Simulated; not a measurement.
# RuK2Cl6, PBE +U: a self-consistent calculation at fixed positions

Program: an electronic-structure code (development build), plane waves with its own PAW datasets. The cell is a known structure type with other elements put in, then strained and with its atoms displaced. It was generated, and needn't be a real material.

## Input

Lengths are in Å, energies in eV and positions fractional. Keys for the starting density, mixing and convergence are left out.

```yaml
crystal:
  lattice:
    - [0.019189, 4.755458, 4.952999]
    - [4.729045, 0.156405, 4.815783]
    - [5.005062, 4.894259, -0.119612]
  atoms:
    - { symbol: Ru, position: [0.978847, 0.996202, 0.007682] }
    - { symbol: K, position: [0.265665, 0.281841, 0.251116] }
    - { symbol: K, position: [0.762821, 0.735021, 0.760306] }
    - { symbol: Cl, position: [0.757838, 0.244223, 0.237431] }
    - { symbol: Cl, position: [0.203208, 0.759065, 0.265019] }
    - { symbol: Cl, position: [0.256703, 0.754711, 0.777934] }
    - { symbol: Cl, position: [0.751481, 0.237594, 0.759058] }
    - { symbol: Cl, position: [0.201987, 0.224886, 0.781708] }
    - { symbol: Cl, position: [0.784377, 0.78753, 0.217351] }
kpoints:
  mp_grid: { grid: [3, 4, 3], shift: [0.0, 0.5, 0.0] }
magnetization:
  spin_polarized: true
  magnetic_field: 52.42
scf:
  occupations: { method: gaussian, width: 0.0841 }
hamiltonian:
  pseudopotentials: { kind: paw }
  xc: pbe
  hubbard:
    projectors: all-electron-ortho-atomic
    sites: [{ species: Ru, l: d, u_eff: 2.61 }]
basis:
  ecutwfc: 420
```

## Result

- Free energy: -15438.6234 eV per cell, -1715.4026 eV per atom (its zero depends on the PAW datasets)
- Energy extrapolated to zero smearing: -15438.6234 eV per cell
- Valence electrons: 76
- k-points at the start of the run: 18
- Spin: collinear
- Total spin moment of the cell: about 2.0 μB

Electrons near each atom are the smooth valence density's integral over a sphere (radii in Å: Ru 1.40, K 1.40, Cl 1.28). The spheres may overlap, only waves up to 11 Å⁻¹ are summed, and the values aren't ionic charges. The spin moments are the program's own, from other spheres that don't overlap.

| Atom | Electrons | Spin moment, μB |
|---|---|---|
| Ru 1 | 15.80 | 1.07 |
| K 2 | 7.81 | 0.00 |
| K 3 | 7.80 | 0.00 |
| Cl 4 | 6.27 | 0.01 |
| Cl 5 | 6.29 | 0.01 |
| Cl 6 | 6.27 | 0.02 |
| Cl 7 | 6.29 | 0.03 |
| Cl 8 | 6.32 | 0.07 |
| Cl 9 | 6.56 | 0.13 |

Eigenvalues of the Hubbard occupation matrices (spin up; spin down):

- Ru 1 4d: 0.55 0.56 0.98 0.98 0.99; 0.32 0.33 0.49 0.53 0.98

Long-wave Fourier components of the smooth valence density, as the integral over the cell of the density times exp(-iG·r), in electrons:

| h k l | d, Å | Re | Im |
|---|---|---|---|
| 0 0 1 | 5.801 | 17.6 | -0.66 |
| 1 1 1 | 5.621 | 20.7 | 0.94 |
| 1 0 0 | 5.578 | 17.9 | 2.07 |
| 0 1 0 | 5.377 | 14.5 | 0.28 |
| 1 1 0 | 4.939 | 11.3 | 5.13 |
| 0 1 1 | 4.846 | 10.0 | 0.29 |
| 1 0 1 | 4.740 | 9.68 | 1.57 |
| 1 0 -1 | 3.554 | 14.2 | 2.84 |
| 1 1 2 | 3.498 | 13.6 | -0.57 |
| 2 1 1 | 3.430 | 14.0 | -3.65 |
| 0 1 -1 | 3.410 | 13.8 | 0.59 |
| 1 2 1 | 3.371 | 13.5 | 0.60 |
| 1 -1 0 | 3.289 | 13.1 | 0.75 |
| 1 1 -1 | 3.018 | 3.16 | 2.07 |

This state isn't known to be the ground state.
